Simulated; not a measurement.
# AuF5Ni, PBE +U with spin-orbit coupling: a self-consistent calculation at fixed positions

Program: an electronic-structure code (development build), plane waves with its own PAW datasets. The cell is a known structure type with other elements put in, at an estimated volume. It was generated, and needn't be a real material.

## Input

Lengths are in Å, energies in eV and positions fractional. Keys for the starting density, mixing and convergence are left out.

```yaml
crystal:
  lattice:
    - [5.515709, 0.0, 0.0]
    - [0.032032, 4.960651, 0.0]
    - [-0.563128, -1.113165, 3.476352]
  atoms:
    - { symbol: Au, position: [0.0, 0.0, 0.0] }
    - { symbol: F, position: [0.1389, 0.2717, 0.8031] }
    - { symbol: F, position: [0.8611, 0.7283, 0.1969] }
    - { symbol: F, position: [0.5, 0.5, 0.5] }
    - { symbol: F, position: [0.686, 0.1416, 0.8871] }
    - { symbol: F, position: [0.314, 0.8584, 0.1129] }
    - { symbol: Ni, position: [0.5, 0.5, 0.0], spin: 2, spin_axis: [1.0, 0.0, 0.0] }
kpoints:
  mp_grid: { grid: [4, 4, 5], shift: [0.5, 0.5, 0.0] }
magnetization:
  noncollinear: true
  spin_orbit: true
scf:
  occupations: { method: fermi_dirac }
hamiltonian:
  pseudopotentials: { kind: paw_fr }
  xc: pbe
  hubbard:
    projectors: all-electron-ortho-atomic
    sites: [{ species: Ni, l: d, u_eff: 5.33 }]
basis:
  ecutwfc: 420
```

## Result

- Free energy: -23063.1567 eV per cell, -3294.7367 eV per atom (its zero depends on the PAW datasets)
- Energy extrapolated to zero smearing: -23063.1567 eV per cell
- Valence electrons: 72
- k-points at the start of the run: 40
- Spin: spinor wavefunctions
- Total spin moment of the cell: about (2.0, -0.2, -0.1) μB

Electrons near each atom are the smooth valence density's integral over a sphere (radii in Å: Au 1.40, F 0.96, Ni 1.38). The spheres may overlap, only waves up to 11 Å⁻¹ are summed, and the values aren't ionic charges. The spin moments are the program's own, under a smooth weight round each atom that overlaps its neighbours', so an atom can show some of a neighbour's spin and they needn't add up to the total.

| Atom | Electrons | Spin moment (x, y, z), μB |
|---|---|---|
| Au 1 | 18.36 | 0.02, 0.01, 0.00 |
| F 2 | 6.71 | 0.05, 0.00, 0.00 |
| F 3 | 6.71 | 0.05, 0.00, 0.00 |
| F 4 | 6.79 | 0.24, -0.02, -0.01 |
| F 5 | 6.74 | 0.08, -0.01, 0.00 |
| F 6 | 6.74 | 0.08, -0.01, 0.00 |
| Ni 7 | 17.71 | 1.75, -0.17, -0.05 |

Eigenvalues of the Hubbard occupation matrices (spin and orbital together):

- Ni 7 3d: 0.07 0.12 0.98 0.99 1.00 1.00 1.00 1.00 1.00 1.00

Long-wave Fourier components of the smooth valence density, as its integral over the cell times exp(-iG·r), in electrons:

| h k l | d, Å | Re | Im |
|---|---|---|---|
| 1 0 0 | 5.446 | -3.46 | 0.00 |
| 0 1 0 | 4.724 | -0.59 | 0.00 |
| 1 -1 0 | 3.646 | 30.2 | 0.00 |
| 1 1 0 | 3.497 | 28.6 | 0.00 |
| 0 0 1 | 3.476 | 33.6 | 0.00 |
| 0 1 -1 | 3.326 | -7.17 | 0.00 |
| 1 0 -1 | 3.166 | 1.65 | 0.00 |
| 1 1 -1 | 3.005 | 21.0 | 0.00 |
| 1 0 1 | 2.741 | 3.32 | 0.00 |
| 2 0 0 | 2.723 | 19.7 | 0.00 |
| 1 -1 1 | 2.696 | 3.79 | 0.00 |
| 0 1 1 | 2.464 | 19.9 | 0.00 |
| 2 -1 0 | 2.404 | 3.22 | 0.00 |
| 1 -1 -1 | 2.367 | 19.3 | 0.00 |

This state isn't known to be the ground state.
